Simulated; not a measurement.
# Sb2Er2, r2SCAN: a self-consistent calculation at fixed positions

Program: an electronic-structure code (development build), plane waves with its own PAW datasets. The cell is a known structure type with other elements put in, at an estimated volume. It was generated, and needn't be a real material.

## Input

Lengths are in Å, energies in eV and positions fractional. Keys for the starting density, mixing and convergence are left out.

```yaml
crystal:
  lattice:
    - [3.09075453, 6.18150906, 3.09075453]
    - [3.09075453, 0.0, 3.09075453]
    - [-3.09075453, 0.0, 3.09075453]
  atoms:
    - { symbol: Sb, position: [0.0, 0.0, 0.0] }
    - { symbol: Sb, position: [0.5, 0.0, 0.5] }
    - { symbol: Er, position: [0.0, 0.5, 0.5] }
    - { symbol: Er, position: [0.5, 0.5, 0.0] }
kpoints:
  mp_grid: { grid: [3, 5, 4], shift: [0.5, 0.5, 0.0] }
magnetization:
  spin_polarized: true
scf:
  occupations: { method: fermi_dirac }
hamiltonian:
  pseudopotentials: { kind: paw }
  xc: r2scan
basis:
  ecutwfc: 500
```

## Result

- Free energy: -37202.7459 eV per cell, -9300.6865 eV per atom (its zero depends on the PAW datasets)
- Energy extrapolated to zero smearing: -37202.7069 eV per cell
- Valence electrons: 74
- k-points at the start of the run: 31 (the crystal's symmetry wasn't imposed)
- Spin: collinear
- Total spin moment of the cell: about 5.8 μB

Electrons near each atom are the smooth valence density's integral over a sphere (radii in Å: Sb 1.40, Er 1.40). The spheres may overlap, only waves up to 11 Å⁻¹ are summed, and the values aren't ionic charges. The spin moments are the program's own, from other spheres that don't overlap.

| Atom | Electrons | Spin moment, μB |
|---|---|---|
| Sb 1 | 13.35 | -0.02 |
| Sb 2 | 13.35 | -0.02 |
| Er 3 | 19.76 | 2.90 |
| Er 4 | 19.76 | 2.90 |

Long-wave Fourier components of the smooth valence density, as its integral over the cell times exp(-iG·r), in electrons:

| h k l | d, Å | Re | Im |
|---|---|---|---|
| 1 0 1 | 3.569 | -11.3 | 0.00 |
| 0 1 0 | 3.569 | -11.3 | 0.00 |
| 1 0 -1 | 3.569 | -11.3 | 0.00 |
| 2 1 0 | 3.569 | -11.3 | 0.00 |
| 1 1 1 | 3.091 | 47.5 | 0.00 |
| 2 0 0 | 3.091 | 47.5 | 0.00 |
| 1 1 -1 | 3.091 | 47.5 | 0.00 |
| 1 -1 1 | 2.186 | 35.2 | 0.00 |
| 0 0 2 | 2.186 | 35.2 | 0.00 |
| 1 -1 -1 | 2.186 | 35.2 | 0.00 |
| 2 2 0 | 2.186 | 35.2 | 0.00 |
| 3 1 1 | 2.186 | 35.2 | 0.00 |
| 3 1 -1 | 2.186 | 35.2 | 0.00 |
| 0 1 2 | 1.864 | -8.14 | 0.00 |

This state isn't known to be the ground state. An open f shell has many self-consistent states, and a run often ends in a higher one.
